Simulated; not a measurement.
# Cs2Zr2Mo2S6, r2SCAN: a self-consistent calculation at fixed positions

Program: an electronic-structure code (development build), plane waves with its own PAW datasets. The cell is a known structure type with other elements put in, at an estimated volume. It was generated, and needn't be a real material.

## Input

Lengths are in Å, energies in eV and positions fractional. Keys for the starting density, mixing and convergence are left out.

```yaml
crystal:
  lattice:
    - [3.838709, 0.0, 0.0]
    - [1.919354, -7.790032, 0.0]
    - [0.0, 0.0, -10.046736]
  atoms:
    - { symbol: Cs, position: [0.74457, 0.51086, 0.75] }
    - { symbol: Cs, position: [0.25543, 0.48914, 0.25] }
    - { symbol: Zr, position: [0.0, 0.0, 0.0] }
    - { symbol: Zr, position: [0.0, 0.0, 0.5] }
    - { symbol: Mo, position: [0.46521, 0.06958, 0.75] }
    - { symbol: Mo, position: [0.53479, 0.93042, 0.25] }
    - { symbol: S, position: [0.38538, 0.22924, 0.9511] }
    - { symbol: S, position: [0.61462, 0.77076, 0.4511] }
    - { symbol: S, position: [0.61462, 0.77076, 0.0489] }
    - { symbol: S, position: [0.38538, 0.22924, 0.5489] }
    - { symbol: S, position: [0.05833, 0.88334, 0.75] }
    - { symbol: S, position: [0.94167, 0.11666, 0.25] }
kpoints:
  mp_grid: { grid: [5, 3, 2], shift: [0.0, 0.5, 0.5] }
magnetization:
  spin_polarized: false
scf:
  occupations: { method: fermi_dirac }
  lower_state_search: "off"
hamiltonian:
  pseudopotentials: { kind: paw }
  xc: r2scan
basis:
  ecutwfc: 500
```

## Result

- Free energy: -35147.3424 eV per cell, -2928.9452 eV per atom (its zero depends on the PAW datasets)
- Energy extrapolated to zero smearing: -35147.2426 eV per cell
- Valence electrons: 106
- k-points at the start of the run: 8
- Spin: not polarised

Electrons near each atom are the smooth valence density's integral over a sphere (radii in Å: Cs 1.40, Zr 1.40, Mo 1.40, S 1.32). The spheres may overlap, only waves up to 11 Å⁻¹ are summed, and the values aren't ionic charges.

| Atom | Electrons |
|---|---|
| Cs 1 | 6.70 |
| Cs 2 | 6.70 |
| Zr 3 | 9.97 |
| Zr 4 | 9.97 |
| Mo 5 | 12.77 |
| Mo 6 | 12.77 |
| S 7 | 5.46 |
| S 8 | 5.46 |
| S 9 | 5.46 |
| S 10 | 5.46 |
| S 11 | 5.55 |
| S 12 | 5.55 |

Long-wave Fourier components of the smooth valence density, as its integral over the cell times exp(-iG·r), in electrons:

| h k l | d, Å | Re | Im |
|---|---|---|---|
| 0 1 0 | 7.790 | 39.9 | 0.00 |
| 0 1 1 | 6.156 | 8.52 | 0.00 |
| 0 1 -1 | 6.156 | -8.52 | 0.00 |
| 0 0 2 | 5.023 | -10.0 | 0.00 |
| 0 1 2 | 4.222 | 3.29 | 0.00 |
| 0 1 -2 | 4.222 | 3.29 | 0.00 |
| 0 2 0 | 3.895 | 22.5 | 0.00 |
| 1 0 0 | 3.727 | -8.12 | 0.00 |
| 1 1 0 | 3.727 | -8.12 | 0.00 |
| 0 2 1 | 3.632 | 9.27 | 0.00 |
| 0 2 -1 | 3.632 | -9.27 | 0.00 |
| 1 0 1 | 3.494 | 1.08 | 0.00 |
| 1 0 -1 | 3.494 | -1.08 | 0.00 |
| 1 1 1 | 3.494 | -1.08 | 0.00 |

This state isn't known to be the ground state.
